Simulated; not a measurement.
# Ba2SnTeO6, PBE0: a self-consistent calculation at fixed positions

Program: an electronic-structure code (development build), plane waves with its own PAW datasets. The cell is a known structure type with other elements put in, then strained and with its atoms displaced. It was generated, and needn't be a real material.

## Input

Lengths are in Å, energies in eV and positions fractional. Keys for the starting density, mixing and convergence are left out.

```yaml
crystal:
  lattice:
    - [0.005362, 4.187878, 4.186956]
    - [4.185644, -0.003446, 4.195765]
    - [4.172787, 4.18383, 0.009411]
  atoms:
    - { symbol: Ba, position: [0.252551, 0.245403, 0.269594] }
    - { symbol: Ba, position: [0.743163, 0.722266, 0.759063] }
    - { symbol: Sn, position: [0.98116, 0.020473, 0.991394] }
    - { symbol: Te, position: [0.504464, 0.510365, 0.480912] }
    - { symbol: O, position: [0.731768, 0.269394, 0.264098] }
    - { symbol: O, position: [0.234901, 0.737106, 0.27176] }
    - { symbol: O, position: [0.253528, 0.73694, 0.733593] }
    - { symbol: O, position: [0.740658, 0.25253, 0.730088] }
    - { symbol: O, position: [0.250876, 0.279183, 0.747319] }
    - { symbol: O, position: [0.728629, 0.742402, 0.27541] }
kpoints:
  mp_grid: { grid: [2, 2, 2], shift: [0, 0, 0] }
magnetization:
  spin_polarized: false
scf:
  occupations: { method: fermi_dirac }
hamiltonian:
  pseudopotentials: { kind: paw }
  xc: pbe0
basis:
  ecutwfc: 420
```

## Result

The hybrid ran on the mesh above. Its free energy and density were then corrected to a 4×4×4 mesh, by adding the change that a PBE run showed between the two meshes.

- Free energy: -28324.1034 eV per cell, -2832.4103 eV per atom (its zero depends on the PAW datasets)
- Valence electrons: 86
- k-points at the start of the run: 8
- Spin: not polarised

Electrons near each atom are the smooth valence density's integral over a sphere (radii in Å: Ba 1.40, Sn 1.40, Te 1.40, O 0.95). The spheres may overlap, only waves up to 11 Å⁻¹ are summed, and the values aren't ionic charges.

| Atom | Electrons |
|---|---|
| Ba 1 | 7.35 |
| Ba 2 | 7.36 |
| Sn 3 | 12.37 |
| Te 4 | 14.99 |
| O 5 | 5.80 |
| O 6 | 5.72 |
| O 7 | 5.73 |
| O 8 | 5.75 |
| O 9 | 5.72 |
| O 10 | 5.78 |

Long-wave Fourier components of the smooth valence density, as its integral over the cell times exp(-iG·r), in electrons:

| h k l | d, Å | Re | Im |
|---|---|---|---|
| 0 1 0 | 4.840 | -5.37 | -0.57 |
| 1 1 1 | 4.835 | -2.98 | 0.14 |
| 1 0 0 | 4.827 | -3.20 | 1.45 |
| 0 0 1 | 4.821 | -5.27 | -0.70 |
| 1 0 1 | 4.188 | 21.2 | 3.37 |
| 1 1 0 | 4.187 | 21.4 | -0.94 |
| 0 1 1 | 4.176 | 21.3 | -1.32 |
| 1 2 1 | 2.963 | 14.9 | 2.17 |
| 2 1 1 | 2.961 | 14.7 | 0.72 |
| 0 1 -1 | 2.961 | 14.6 | -2.48 |
| 1 -1 0 | 2.960 | 14.5 | 1.91 |
| 1 1 2 | 2.954 | 14.7 | -0.86 |
| 1 0 -1 | 2.950 | 14.7 | -0.96 |
| 1 2 0 | 2.527 | 0.29 | 0.14 |

This state isn't known to be the ground state.
